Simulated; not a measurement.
# LaSn, a composed functional: a self-consistent calculation at fixed positions

Program: an electronic-structure code (development build), plane waves with its own PAW datasets. The cell is a known structure type with other elements put in, then strained and with its atoms displaced. It was generated, and needn't be a real material.

## Input

Lengths are in Å, energies in eV and positions fractional. Keys for the starting density, mixing and convergence are left out.

```yaml
crystal:
  lattice:
    - [0.012315, 3.192874, 3.139771]
    - [3.121153, -0.028091, 3.180178]
    - [3.183043, 3.295171, -0.089982]
  atoms:
    - { symbol: La, position: [0.015407, 0.979189, 0.008635] }
    - { symbol: Sn, position: [0.427619, 0.556228, 0.536445] }
kpoints:
  mp_grid: { grid: [5, 5, 5], shift: [0.0, 0.5, 0.5] }
magnetization:
  spin_polarized: false
scf:
  occupations: { method: fermi_dirac }
  lower_state_search: "off"
hamiltonian:
  pseudopotentials: { kind: paw }
  xc: { exchange: rpbe, correlation: none }
basis:
  ecutwfc: 420
```

## Result

- Free energy: -12134.3553 eV per cell, -6067.1776 eV per atom (its zero depends on the PAW datasets)
- Energy extrapolated to zero smearing: -12134.3191 eV per cell
- Valence electrons: 25
- k-points at the start of the run: 63
- Spin: not polarised

Electrons near each atom are the smooth valence density's integral over a sphere (radii in Å: La 1.40, Sn 1.40). The spheres may overlap, only waves up to 11 Å⁻¹ are summed, and the values aren't ionic charges.

| Atom | Electrons |
|---|---|
| La 1 | 8.27 |
| Sn 2 | 12.45 |

Long-wave Fourier components of the smooth valence density, as the integral over the cell of the density times exp(-iG·r), in electrons:

| h k l | d, Å | Re | Im |
|---|---|---|---|
| 0 0 1 | 3.794 | -3.97 | 1.93 |
| 0 1 0 | 3.697 | -3.68 | 4.05 |
| 1 1 1 | 3.657 | -4.15 | 1.12 |
| 1 0 0 | 3.639 | -3.28 | -4.72 |
| 1 0 1 | 3.255 | 13.0 | 1.30 |
| 1 1 0 | 3.203 | 13.0 | 1.03 |
| 0 1 1 | 3.145 | 11.3 | -4.42 |
| 0 1 -1 | 2.330 | 8.49 | -0.33 |
| 1 1 2 | 2.288 | 7.94 | -2.30 |
| 1 0 -1 | 2.261 | 6.81 | 3.70 |
| 2 1 1 | 2.239 | 7.75 | 1.67 |
| 1 -1 0 | 2.237 | 6.15 | 3.83 |
| 1 2 1 | 2.228 | 7.29 | -2.51 |
| 1 0 2 | 1.992 | -3.70 | -0.27 |

This state isn't known to be the ground state.
